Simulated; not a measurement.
# I2Zn2O8H, PBE: a self-consistent calculation at fixed positions

Program: an electronic-structure code (development build), plane waves with its own PAW datasets. The cell is a crystal's, with a point defect. It was generated, and needn't be a real material.

## Input

Lengths are in Å, energies in eV and positions fractional. Keys for the starting density, mixing and convergence are left out.

```yaml
crystal:
  lattice:
    - [4.742339, 0.001124, -0.029294]
    - [2.369819, -5.776262, 0.010761]
    - [0.041785, 0.028625, -6.521378]
  atoms:
    - { symbol: I, position: [0.768167, 0.392856, 0.644238] }
    - { symbol: I, position: [0.165768, 0.613398, 0.143855] }
    - { symbol: Zn, position: [0.466451, 0.000774, 0.895778] }
    - { symbol: Zn, position: [0.468061, 0.00355, 0.397419] }
    - { symbol: O, position: [0.700165, 0.118023, 0.64818] }
    - { symbol: O, position: [0.814069, 0.886483, 0.144312] }
    - { symbol: O, position: [0.042377, 0.312209, 0.428201] }
    - { symbol: O, position: [0.356014, 0.686641, 0.930873] }
    - { symbol: O, position: [0.581766, 0.318612, 0.426849] }
    - { symbol: O, position: [0.890505, 0.685327, 0.927465] }
    - { symbol: O, position: [0.210417, 0.17345, 0.14569] }
    - { symbol: O, position: [0.381435, 0.826424, 0.647562] }
    - { symbol: H, position: [0.373933, 0.67009, 0.640035] }
kpoints:
  mp_grid: { grid: [4, 3, 3], shift: [0.5, 0.5, 0.0] }
magnetization:
  spin_polarized: false
scf:
  occupations: { method: fermi_dirac }
  lower_state_search: "off"
hamiltonian:
  pseudopotentials: { kind: paw }
  xc: pbe
basis:
  ecutwfc: 420
```

## Result

- Free energy: -26196.0026 eV per cell, -2015.0771 eV per atom (its zero depends on the PAW datasets)
- Energy extrapolated to zero smearing: -26195.9009 eV per cell
- Valence electrons: 107
- k-points at the start of the run: 18
- Spin: not polarised

Electrons near each atom are the smooth valence density's integral over a sphere (radii in Å: I 1.40, Zn 1.40, O 0.95, H 0.66). The spheres may overlap, only waves up to 11 Å⁻¹ are summed, and the values aren't ionic charges.

| Atom | Electrons |
|---|---|
| I 1 | 15.98 |
| I 2 | 15.86 |
| Zn 3 | 11.23 |
| Zn 4 | 11.18 |
| O 5 | 5.69 |
| O 6 | 5.66 |
| O 7 | 5.67 |
| O 8 | 5.75 |
| O 9 | 5.70 |
| O 10 | 5.67 |
| O 11 | 5.46 |
| O 12 | 5.79 |
| H 13 | 1.03 |

Long-wave Fourier components of the smooth valence density, as its integral over the cell times exp(-iG·r), in electrons:

| h k l | d, Å | Re | Im |
|---|---|---|---|
| 0 0 1 | 6.521 | -0.29 | 0.73 |
| 0 1 0 | 5.777 | 3.73 | 0.66 |
| 1 0 0 | 4.388 | -12.7 | -1.34 |
| 1 1 0 | 4.386 | -10.0 | -1.20 |
| 0 1 -1 | 4.343 | -1.00 | 25.9 |
| 0 1 1 | 4.305 | 2.11 | 25.1 |
| 1 0 1 | 3.666 | -8.47 | -25.7 |
| 1 1 1 | 3.654 | 8.74 | 25.5 |
| 1 1 -1 | 3.626 | -25.4 | 5.54 |
| 1 0 -1 | 3.615 | 25.0 | -5.09 |
| 0 0 2 | 3.260 | 6.19 | -7.63 |
| 1 -1 0 | 2.990 | -34.2 | -2.67 |
| 1 2 0 | 2.989 | -35.1 | -1.15 |
| 0 2 0 | 2.888 | 3.98 | -0.90 |

This state isn't known to be the ground state.
